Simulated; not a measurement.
# Zn2F24Sn2Ag3, a composed functional: a self-consistent calculation at fixed positions

Program: an electronic-structure code (development build), plane waves with its own PAW datasets. The cell is a stack of two films. It was generated, and needn't be a real material.

## Input

Lengths are in Å, energies in eV and positions fractional. Keys for the starting density, mixing and convergence are left out.

```yaml
crystal:
  lattice:
    - [8.30481, -0.010119, 0.009906]
    - [0.041702, 5.280182, 0.021377]
    - [0.01275, 0.043357, 10.669987]
  atoms:
    - { symbol: Zn, position: [0.845355, 0.33938, 0.14153] }
    - { symbol: Zn, position: [0.330119, 0.831202, 0.372015] }
    - { symbol: F, position: [0.939744, 0.72424, 0.040477] }
    - { symbol: F, position: [0.423769, 0.255367, 0.30165] }
    - { symbol: F, position: [0.222697, 0.663419, 0.199312] }
    - { symbol: F, position: [0.711018, 0.153008, 0.450359] }
    - { symbol: F, position: [0.129426, 0.144153, 0.141529] }
    - { symbol: F, position: [0.609323, 0.657153, 0.403261] }
    - { symbol: F, position: [0.752449, 0.958085, 0.203057] }
    - { symbol: F, position: [0.23125, 0.443598, 0.454671] }
    - { symbol: F, position: [0.460827, 0.021649, 0.050344] }
    - { symbol: F, position: [0.937626, 0.558359, 0.309082] }
    - { symbol: F, position: [0.554459, 0.562408, 0.110713] }
    - { symbol: F, position: [0.044312, 0.052682, 0.353022] }
    - { symbol: Sn, position: [0.347084, 0.336625, 0.124289] }
    - { symbol: Sn, position: [0.835691, 0.85459, 0.371102] }
    - { symbol: F, position: [0.980474, 0.296385, 0.943702] }
    - { symbol: F, position: [0.456867, 0.446051, 0.718665] }
    - { symbol: F, position: [0.978849, 0.925709, 0.7187] }
    - { symbol: F, position: [0.467491, 0.851142, 0.923343] }
    - { symbol: F, position: [0.809492, 0.472528, 0.703301] }
    - { symbol: F, position: [0.617145, 0.306859, 0.926949] }
    - { symbol: F, position: [0.127397, 0.756379, 0.930151] }
    - { symbol: F, position: [0.316921, 0.016344, 0.70167] }
    - { symbol: Ag, position: [0.947743, 0.627262, 0.828567] }
    - { symbol: Ag, position: [0.498956, 0.13088, 0.812885] }
    - { symbol: F, position: [0.115404, 0.467184, 0.717117] }
    - { symbol: F, position: [0.321058, 0.286848, 0.933949] }
    - { symbol: F, position: [0.813148, 0.782754, 0.936929] }
    - { symbol: F, position: [0.638016, 0.951415, 0.714099] }
    - { symbol: Ag, position: [0.152024, 0.141085, 0.586609] }
kpoints:
  mp_grid: { grid: [2, 4, 2], shift: [0.0, 0.0, 0.5] }
magnetization:
  spin_polarized: false
scf:
  occupations: { method: methfessel_paxton, width: 0.2108 }
  lower_state_search: "off"
hamiltonian:
  pseudopotentials: { kind: paw }
  xc:
    exchange: { pbe: { weight: 1.0, kappa: 0.495, mu: 0.1711 } }
    correlation: pbesol
basis:
  ecutwfc: 420
```

## Result

- Free energy: -60493.6362 eV per cell, -1951.4076 eV per atom (its zero depends on the PAW datasets)
- Energy extrapolated to zero smearing: -60493.6216 eV per cell
- Valence electrons: 277
- k-points at the start of the run: 8
- Spin: not polarised

Electrons near each atom are the smooth valence density's integral over a sphere (radii in Å: Zn 1.40, F 0.96, Sn 1.40, Ag 1.40). The spheres may overlap, only waves up to 11 Å⁻¹ are summed, and the values aren't ionic charges.

| Atom | Electrons |
|---|---|
| Zn 1 | 10.49 |
| Zn 2 | 10.46 |
| F 3 | 6.57 |
| F 4 | 6.62 |
| F 5 | 6.61 |
| F 6 | 6.58 |
| F 7 | 6.62 |
| F 8 | 6.58 |
| F 9 | 6.66 |
| F 10 | 6.56 |
| F 11 | 6.67 |
| F 12 | 6.69 |
| F 13 | 6.60 |
| F 14 | 6.63 |
| Sn 15 | 12.31 |
| Sn 16 | 12.47 |
| F 17 | 6.55 |
| F 18 | 6.55 |
| F 19 | 6.61 |
| F 20 | 6.60 |
| F 21 | 6.57 |
| F 22 | 6.67 |
| F 23 | 6.57 |
| F 24 | 6.67 |
| Ag 25 | 18.79 |
| Ag 26 | 18.98 |
| F 27 | 6.58 |
| F 28 | 6.66 |
| F 29 | 6.69 |
| F 30 | 6.63 |
| Ag 31 | 17.90 |

Long-wave Fourier components of the smooth valence density, as its integral over the cell times exp(-iG·r), in electrons:

| h k l | d, Å | Re | Im |
|---|---|---|---|
| 0 0 1 | 10.670 | 26.7 | 10.4 |
| 1 0 0 | 8.305 | 9.31 | -9.92 |
| 1 0 1 | 6.561 | -7.67 | 9.37 |
| 1 0 -1 | 6.546 | -11.9 | 8.78 |
| 0 0 2 | 5.335 | -23.3 | 22.7 |
| 0 1 0 | 5.280 | 9.86 | -12.9 |
| 0 1 1 | 4.748 | -9.78 | 3.13 |
| 0 1 -1 | 4.717 | -24.8 | -5.84 |
| 1 0 2 | 4.493 | -20.2 | -10.6 |
| 1 0 -2 | 4.484 | 19.1 | -2.47 |
| 1 1 0 | 4.469 | -40.5 | 20.0 |
| 1 -1 0 | 4.442 | 9.24 | -29.1 |
| 2 0 0 | 4.152 | 16.1 | 22.3 |
| 1 1 1 | 4.134 | -21.2 | -9.06 |

This state isn't known to be the ground state.
